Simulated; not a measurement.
# Ca4Ge4Ag4, a composed functional: a self-consistent calculation at fixed positions

Program: an electronic-structure code (development build), plane waves with its own PAW datasets. The cell is a known structure type with other elements put in, then strained and with its atoms displaced. It was generated, and needn't be a real material.

## Input

Lengths are in Å, energies in eV and positions fractional. Keys for the starting density, mixing and convergence are left out.

```yaml
crystal:
  lattice:
    - [7.573941, -0.00954, -8.7e-05]
    - [-0.005681, 4.461861, -0.032314]
    - [-9.4e-05, -0.059088, 8.240372]
  atoms:
    - { symbol: Ca, position: [0.028803, 0.240646, 0.752746] }
    - { symbol: Ca, position: [0.456523, 0.729738, 0.227967] }
    - { symbol: Ca, position: [0.52264, 0.285696, 0.810923] }
    - { symbol: Ca, position: [0.936061, 0.753391, 0.266512] }
    - { symbol: Ge, position: [0.241081, 0.264825, 0.300217] }
    - { symbol: Ge, position: [0.241879, 0.706361, 0.868078] }
    - { symbol: Ge, position: [0.751965, 0.229803, 0.125946] }
    - { symbol: Ge, position: [0.707323, 0.803215, 0.594165] }
    - { symbol: Ag, position: [0.127363, 0.217472, 0.042411] }
    - { symbol: Ag, position: [0.290496, 0.673684, 0.564791] }
    - { symbol: Ag, position: [0.654615, 0.282183, 0.423857] }
    - { symbol: Ag, position: [0.872082, 0.766697, 0.953061] }
kpoints:
  mp_grid: { grid: [3, 4, 3], shift: [0.0, 0.5, 0.5] }
magnetization:
  spin_polarized: false
scf:
  occupations: { method: fermi_dirac }
  lower_state_search: "off"
hamiltonian:
  pseudopotentials: { kind: paw }
  xc: { exchange: r2scan, correlation: pbe }
basis:
  ecutwfc: 500
```

## Result

- Free energy: -54911.9940 eV per cell, -4575.9995 eV per atom (its zero depends on the PAW datasets)
- Energy extrapolated to zero smearing: -54911.8831 eV per cell
- Valence electrons: 172
- k-points at the start of the run: 18
- Spin: not polarised

Electrons near each atom are the smooth valence density's integral over a sphere (radii in Å: Ca 1.40, Ge 1.40, Ag 1.40). The spheres may overlap, only waves up to 11 Å⁻¹ are summed, and the values aren't ionic charges.

| Atom | Electrons |
|---|---|
| Ca 1 | 8.56 |
| Ca 2 | 8.47 |
| Ca 3 | 8.37 |
| Ca 4 | 8.51 |
| Ge 5 | 13.03 |
| Ge 6 | 13.04 |
| Ge 7 | 13.01 |
| Ge 8 | 12.81 |
| Ag 9 | 18.30 |
| Ag 10 | 18.04 |
| Ag 11 | 18.15 |
| Ag 12 | 18.14 |

Long-wave Fourier components of the smooth valence density, as its integral over the cell times exp(-iG·r), in electrons:

| h k l | d, Å | Re | Im |
|---|---|---|---|
| 0 0 1 | 8.240 | 9.03 | -6.06 |
| 1 0 0 | 7.574 | 7.82 | -2.18 |
| 1 0 -1 | 5.576 | 25.9 | -5.09 |
| 1 0 1 | 5.576 | 40.0 | -1.74 |
| 0 1 0 | 4.462 | -6.47 | -1.86 |
| 0 0 2 | 4.120 | 13.2 | 2.94 |
| 0 1 -1 | 3.947 | 34.8 | -5.02 |
| 0 1 1 | 3.900 | -17.0 | -9.36 |
| 1 -1 0 | 3.848 | 5.03 | 10.3 |
| 1 1 0 | 3.840 | 11.3 | 13.7 |
| 2 0 0 | 3.787 | -38.4 | -10.1 |
| 1 0 -2 | 3.619 | 1.12 | 11.4 |
| 1 0 2 | 3.619 | 11.7 | 8.76 |
| 1 -1 1 | 3.503 | 8.92 | -8.71 |

This state isn't known to be the ground state.
